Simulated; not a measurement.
# La2Ge4Pb4, PBE: a self-consistent calculation at fixed positions

Program: an electronic-structure code (development build), plane waves with its own PAW datasets. The cell is a known structure type with other elements put in, at an estimated volume. It was generated, and needn't be a real material.

## Input

Lengths are in Å, energies in eV and positions fractional. Keys for the starting density, mixing and convergence are left out.

```yaml
crystal:
  lattice:
    - [7.070796, 0.0, 0.0]
    - [0.0, 7.070796, 0.0]
    - [0.0, 0.0, 5.181629]
  atoms:
    - { symbol: La, position: [0.0, 0.0, 0.0] }
    - { symbol: La, position: [0.5, 0.5, 0.0] }
    - { symbol: Ge, position: [0.3613, 0.8613, 0.5] }
    - { symbol: Ge, position: [0.1387, 0.3613, 0.5] }
    - { symbol: Ge, position: [0.6387, 0.1387, 0.5] }
    - { symbol: Ge, position: [0.8613, 0.6387, 0.5] }
    - { symbol: Pb, position: [0.1601, 0.6601, 0.5] }
    - { symbol: Pb, position: [0.3399, 0.1601, 0.5] }
    - { symbol: Pb, position: [0.8399, 0.3399, 0.5] }
    - { symbol: Pb, position: [0.6601, 0.8399, 0.5] }
kpoints:
  mp_grid: { grid: [3, 3, 4], shift: [0.0, 0.0, 0.0] }
magnetization:
  spin_polarized: false
scf:
  occupations: { method: cold, width: 0.1913 }
  lower_state_search: "off"
hamiltonian:
  pseudopotentials: { kind: paw }
  xc: pbe
basis:
  ecutwfc: 420
```

## Result

- Free energy: -77267.5001 eV per cell, -7726.7500 eV per atom (its zero depends on the PAW datasets)
- Energy extrapolated to zero smearing: -77267.4997 eV per cell
- Valence electrons: 134
- k-points at the start of the run: 9
- Spin: not polarised

Electrons near each atom are the smooth valence density's integral over a sphere (radii in Å: La 1.40, Ge 1.40, Pb 1.40). The spheres may overlap, only waves up to 11 Å⁻¹ are summed, and the values aren't ionic charges.

| Atom | Electrons |
|---|---|
| La 1 | 8.20 |
| La 2 | 8.20 |
| Ge 3 | 14.86 |
| Ge 4 | 14.86 |
| Ge 5 | 14.86 |
| Ge 6 | 14.86 |
| Pb 7 | 13.38 |
| Pb 8 | 13.38 |
| Pb 9 | 13.38 |
| Pb 10 | 13.38 |

Long-wave Fourier components of the smooth valence density, as its integral over the cell times exp(-iG·r), in electrons:

| h k l | d, Å | Re | Im |
|---|---|---|---|
| 0 0 1 | 5.182 | -77.8 | 0.00 |
| 1 1 0 | 5.000 | -18.1 | 0.00 |
| 1 -1 0 | 5.000 | -18.1 | 0.00 |
| 1 1 1 | 3.598 | 38.0 | 0.00 |
| 1 1 -1 | 3.598 | 38.0 | 0.00 |
| 1 -1 1 | 3.598 | 38.0 | 0.00 |
| 1 -1 -1 | 3.598 | 38.0 | 0.00 |
| 0 2 0 | 3.535 | -12.0 | 0.00 |
| 2 0 0 | 3.535 | -12.0 | 0.00 |
| 1 2 0 | 3.162 | 6.16 | 0.00 |
| 1 -2 0 | 3.162 | -6.16 | 0.00 |
| 2 1 0 | 3.162 | -6.16 | 0.00 |
| 2 -1 0 | 3.162 | 6.16 | 0.00 |
| 0 2 1 | 2.920 | 26.6 | 0.00 |

This state isn't known to be the ground state.
